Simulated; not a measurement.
# Na4Cu2Cl4Br4, r2SCAN +U: a self-consistent calculation at fixed positions

Program: an electronic-structure code (development build), plane waves with its own PAW datasets. The cell is a known structure type with other elements put in, at an estimated volume. It was generated, and needn't be a real material.

## Input

Lengths are in Å, energies in eV and positions fractional. Keys for the starting density, mixing and convergence are left out.

```yaml
crystal:
  lattice:
    - [0.0, 6.678983, 0.0]
    - [7.494258, -3.339492, 0.0]
    - [0.0, 0.0, -6.695584]
  atoms:
    - { symbol: Na, position: [0.3672, 0.7344, 0.0] }
    - { symbol: Na, position: [0.1328, 0.2656, 0.5] }
    - { symbol: Na, position: [0.6328, 0.2656, 0.0] }
    - { symbol: Na, position: [0.8672, 0.7344, 0.5] }
    - { symbol: Cu, position: [0.0, 0.0, 0.0] }
    - { symbol: Cu, position: [0.5, 0.0, 0.5] }
    - { symbol: Cl, position: [0.221, 0.0, 0.779] }
    - { symbol: Cl, position: [0.279, 0.0, 0.279] }
    - { symbol: Cl, position: [0.779, 0.0, 0.221] }
    - { symbol: Cl, position: [0.721, 0.0, 0.721] }
    - { symbol: Br, position: [0.1555, 0.311, 0.0] }
    - { symbol: Br, position: [0.3445, 0.689, 0.5] }
    - { symbol: Br, position: [0.8445, 0.689, 0.0] }
    - { symbol: Br, position: [0.6555, 0.311, 0.5] }
kpoints:
  mp_grid: { grid: [3, 3, 3], shift: [0.0, 0.0, 0.5] }
magnetization:
  spin_polarized: false
scf:
  occupations: { method: fermi_dirac, width: 0.0416 }
  lower_state_search: "off"
hamiltonian:
  pseudopotentials: { kind: paw }
  xc: r2scan
  hubbard:
    projectors: atomic
    sites: [{ species: Cu, l: d, u: 2.51, j: 0.91 }]
basis:
  ecutwfc: 500
```

## Result

- Free energy: -34738.1283 eV per cell, -2481.2949 eV per atom (its zero depends on the PAW datasets)
- Energy extrapolated to zero smearing: -34738.1026 eV per cell
- Valence electrons: 130
- k-points at the start of the run: 8
- Spin: not polarised

Electrons near each atom are the smooth valence density's integral over a sphere (radii in Å: Na 1.40, Cu 1.40, Cl 1.28, Br 1.40). The spheres may overlap, only waves up to 11 Å⁻¹ are summed, and the values aren't ionic charges.

| Atom | Electrons |
|---|---|
| Na 1 | 8.12 |
| Na 2 | 8.12 |
| Na 3 | 8.12 |
| Na 4 | 8.12 |
| Cu 5 | 19.17 |
| Cu 6 | 19.17 |
| Cl 7 | 6.37 |
| Cl 8 | 6.37 |
| Cl 9 | 6.37 |
| Cl 10 | 6.37 |
| Br 11 | 6.16 |
| Br 12 | 6.16 |
| Br 13 | 6.16 |
| Br 14 | 6.16 |

Eigenvalues of the Hubbard occupation matrices (for one spin):

- Cu 5 3d: 0.87 0.98 0.99 1.00 1.00
- Cu 6 3d: 0.87 0.98 0.99 1.00 1.00

Long-wave Fourier components of the smooth valence density, as its integral over the cell times exp(-iG·r), in electrons:

| h k l | d, Å | Re | Im |
|---|---|---|---|
| 0 1 0 | 7.494 | 48.8 | 0.00 |
| 1 0 1 | 4.510 | 24.4 | 0.00 |
| 1 0 -1 | 4.510 | 24.4 | 0.00 |
| 1 -1 1 | 4.510 | 24.4 | 0.00 |
| 1 -1 -1 | 4.510 | 24.4 | 0.00 |
| 0 2 0 | 3.747 | 9.93 | 0.00 |
| 1 1 1 | 3.434 | 39.2 | 0.00 |
| 1 1 -1 | 3.434 | 39.2 | 0.00 |
| 1 -2 1 | 3.434 | 39.2 | 0.00 |
| 1 -2 -1 | 3.434 | 39.2 | 0.00 |
| 0 0 2 | 3.348 | 56.4 | 0.00 |
| 2 -1 0 | 3.340 | 56.3 | 0.00 |
| 0 1 2 | 3.057 | 8.68 | 0.00 |
| 0 1 -2 | 3.057 | 8.68 | 0.00 |

This state isn't known to be the ground state.
